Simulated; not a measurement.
# Sr2MoMgO6, a composed functional: a self-consistent calculation at fixed positions

Program: an electronic-structure code (development build), plane waves with its own PAW datasets. The cell matches entry 4001302 of the Crystallography Open Database, at 1.027 times its volume per atom.

## Input

Lengths are in Å, energies in eV and positions fractional. Keys for the starting density, mixing and convergence are left out.

```yaml
crystal:
  lattice:
    - [0.000373, 5.615875, 0.0]
    - [5.61642, 0.0, 0.0]
    - [2.806465, 2.807292, -3.994975]
  atoms:
    - { symbol: Sr, position: [0.2477, 0.7505, 0.5028] }
    - { symbol: Sr, position: [0.7523, 0.2495, 0.4972] }
    - { symbol: Mo, position: [0.0, 0.0, 0.0] }
    - { symbol: Mg, position: [0.5, 0.5, 0.0] }
    - { symbol: O, position: [0.25133, 0.23293, 0.51034] }
    - { symbol: O, position: [0.74867, 0.76707, 0.48966] }
    - { symbol: O, position: [0.20984, 0.26875, 0.009] }
    - { symbol: O, position: [0.79016, 0.73125, 0.991] }
    - { symbol: O, position: [0.27428, 0.78411, 0.98446] }
    - { symbol: O, position: [0.72572, 0.21589, 0.01554] }
kpoints:
  mp_grid: { grid: [4, 4, 5], shift: [0.5, 0.5, 0.5] }
magnetization:
  spin_polarized: false
scf:
  occupations: { method: fermi_dirac }
  lower_state_search: "off"
hamiltonian:
  pseudopotentials: { kind: paw }
  xc: { exchange: r2scan, correlation: pbesol }
basis:
  ecutwfc: 500
```

## Result

- Free energy: -17460.0169 eV per cell, -1746.0017 eV per atom (its zero depends on the PAW datasets)
- Energy extrapolated to zero smearing: -17460.0169 eV per cell
- Valence electrons: 80
- k-points at the start of the run: 40
- Spin: not polarised

Electrons near each atom are the smooth valence density's integral over a sphere (radii in Å: Sr 1.40, Mo 1.40, Mg 1.40, O 0.95). The spheres may overlap, only waves up to 11 Å⁻¹ are summed, and the values aren't ionic charges.

| Atom | Electrons |
|---|---|
| Sr 1 | 8.01 |
| Sr 2 | 8.01 |
| Mo 3 | 13.38 |
| Mg 4 | 9.87 |
| O 5 | 5.77 |
| O 6 | 5.77 |
| O 7 | 5.77 |
| O 8 | 5.77 |
| O 9 | 5.77 |
| O 10 | 5.77 |

Long-wave Fourier components of the smooth valence density, as the integral over the cell of the density times exp(-iG·r), in electrons:

| h k l | d, Å | Re | Im |
|---|---|---|---|
| 0 1 0 | 4.596 | 4.17 | 0.00 |
| 1 0 0 | 4.595 | 3.08 | 0.00 |
| 1 0 1 | 4.594 | 4.29 | 0.00 |
| 0 1 1 | 4.594 | 0.54 | 0.00 |
| 0 0 1 | 3.995 | 15.5 | 0.00 |
| 1 1 1 | 3.971 | 15.2 | 0.00 |
| 1 -1 0 | 3.971 | 14.7 | 0.00 |
| 1 1 0 | 2.817 | 13.2 | 0.00 |
| 1 -1 1 | 2.817 | 13.5 | 0.00 |
| 1 -1 -1 | 2.816 | 12.9 | 0.00 |
| 1 1 2 | 2.816 | 13.5 | 0.00 |
| 0 2 1 | 2.808 | 14.4 | 0.00 |
| 2 0 1 | 2.808 | 14.7 | 0.00 |
| 0 1 -1 | 2.407 | -0.04 | 0.00 |

This state isn't known to be the ground state.
